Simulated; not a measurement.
# MoB2, PBE: a self-consistent calculation at fixed positions

Program: an electronic-structure code (development build), plane waves with its own PAW datasets. The cell matches entry 1510763 of the Crystallography Open Database, at 1.003 times its volume per atom.

## Input

Lengths are in Å, energies in eV and positions fractional. Keys for the starting density, mixing and convergence are left out.

```yaml
crystal:
  lattice:
    - [1.521148, 2.634704, 0.0]
    - [-1.521148, 2.634704, 0.0]
    - [0.0, 0.0, 3.058313]
  atoms:
    - { symbol: Mo, position: [0.0, 0.0, 0.0] }
    - { symbol: B, position: [0.3333, 0.3334, 0.5] }
    - { symbol: B, position: [0.6666, 0.6667, 0.5] }
kpoints:
  mp_grid: { grid: [7, 7, 6], shift: [0.0, 0.0, 0.5] }
magnetization:
  spin_polarized: false
scf:
  occupations: { method: fermi_dirac }
  lower_state_search: "off"
hamiltonian:
  pseudopotentials: { kind: paw }
  xc: pbe
basis:
  ecutwfc: 420
```

## Result

- Free energy: -5268.5597 eV per cell, -1756.1866 eV per atom (its zero depends on the PAW datasets)
- Energy extrapolated to zero smearing: -5268.5388 eV per cell
- Valence electrons: 20
- k-points at the start of the run: 48
- Spin: not polarised

Electrons near each atom are the smooth valence density's integral over a sphere (radii in Å: Mo 1.40, B 1.15). The spheres may overlap, only waves up to 11 Å⁻¹ are summed, and the values aren't ionic charges.

| Atom | Electrons |
|---|---|
| Mo 1 | 13.32 |
| B 2 | 3.64 |
| B 3 | 3.64 |

Long-wave Fourier components of the smooth valence density, as its integral over the cell times exp(-iG·r), in electrons:

| h k l | d, Å | Re | Im |
|---|---|---|---|
| 0 0 1 | 3.058 | 5.00 | 0.00 |
| 0 1 0 | 2.635 | 5.51 | 0.00 |
| 1 0 0 | 2.635 | 5.51 | 0.00 |
| 1 1 0 | 2.635 | 5.51 | 0.00 |
| 0 1 1 | 1.996 | 4.87 | 0.00 |
| 0 1 -1 | 1.996 | 4.87 | 0.00 |
| 1 0 1 | 1.996 | 4.87 | 0.00 |
| 1 0 -1 | 1.996 | 4.87 | 0.00 |
| 1 1 1 | 1.996 | 4.87 | 0.00 |
| 1 1 -1 | 1.996 | 4.87 | 0.00 |
| 0 0 2 | 1.529 | 2.50 | 0.00 |
| 1 -1 0 | 1.521 | 2.40 | 0.00 |
| 1 2 0 | 1.521 | 2.40 | 0.00 |
| 2 1 0 | 1.521 | 2.40 | 0.00 |

This state isn't known to be the ground state.
